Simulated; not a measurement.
# Co2Se2, PBE +U: a self-consistent calculation at fixed positions

Program: an electronic-structure code (development build), plane waves with its own PAW datasets. The cell is a known structure type with other elements put in, at an estimated volume. It was generated, and needn't be a real material.

## Input

Lengths are in Å, energies in eV and positions fractional. Keys for the starting density, mixing and convergence are left out.

```yaml
crystal:
  lattice:
    - [5.30240045, 2.65120023, 2.65120023]
    - [2.65120023, 5.30240045, 2.65120023]
    - [2.65120023, 2.65120023, 5.30240045]
  atoms:
    - { symbol: Co, position: [0.0, 0.0, 0.0], spin: 3.0 }
    - { symbol: Co, position: [0.5, 0.5, 0.5], spin: -3.0 }
    - { symbol: Se, position: [0.25, 0.25, 0.25] }
    - { symbol: Se, position: [0.75, 0.75, 0.75] }
kpoints:
  mp_grid: { grid: [6, 6, 6], shift: [0.0, 0.0, 0.0] }
magnetization:
  spin_polarized: true
scf:
  occupations: { method: fermi_dirac, width: 0.042 }
hamiltonian:
  pseudopotentials: { kind: paw }
  xc: pbe
  hubbard:
    projectors: all-electron-ortho-atomic
    sites: [{ species: Co, l: d, u_eff: 4.32 }]
basis:
  ecutwfc: 420
```

## Result

- Free energy: -21187.2625 eV per cell, -5296.8156 eV per atom (its zero depends on the PAW datasets)
- Energy extrapolated to zero smearing: -21187.2625 eV per cell
- Valence electrons: 66
- k-points at the start of the run: 112 (the crystal's symmetry wasn't imposed)
- Spin: collinear
- Total spin moment of the cell: about 0.0 μB

Electrons near each atom are the smooth valence density's integral over a sphere (radii in Å: Co 1.39, Se 1.40). The spheres may overlap, only waves up to 11 Å⁻¹ are summed, and the values aren't ionic charges. The spin moments are the program's own, from other spheres that don't overlap.

| Atom | Electrons | Spin moment, μB |
|---|---|---|
| Co 1 | 16.10 | 2.49 |
| Co 2 | 16.10 | -2.49 |
| Se 3 | 15.18 | 0.00 |
| Se 4 | 15.18 | 0.00 |

Long-wave Fourier components of the smooth valence density, as the integral over the cell of the density times exp(-iG·r), in electrons:

| h k l | d, Å | Re | Im |
|---|---|---|---|
| 2 2 2 | 3.061 | 3.02 | 0.00 |
| 0 1 1 | 3.061 | 3.02 | 0.00 |
| 1 1 0 | 3.061 | 3.10 | 0.00 |
| 1 0 1 | 3.061 | 3.02 | 0.00 |
| 1 2 1 | 2.651 | 43.2 | 0.00 |
| 1 1 2 | 2.651 | 43.2 | 0.00 |
| 2 1 1 | 2.651 | 43.2 | 0.00 |
| 2 3 3 | 1.875 | 32.5 | 0.00 |
| 3 2 3 | 1.875 | 32.5 | 0.00 |
| 3 3 2 | 1.875 | 32.8 | 0.00 |
| 0 1 -1 | 1.875 | 32.8 | 0.00 |
| 1 -1 0 | 1.875 | 32.5 | 0.00 |
| 1 0 -1 | 1.875 | 32.8 | 0.00 |
| 3 3 4 | 1.599 | 3.15 | 0.00 |

This state isn't known to be the ground state.
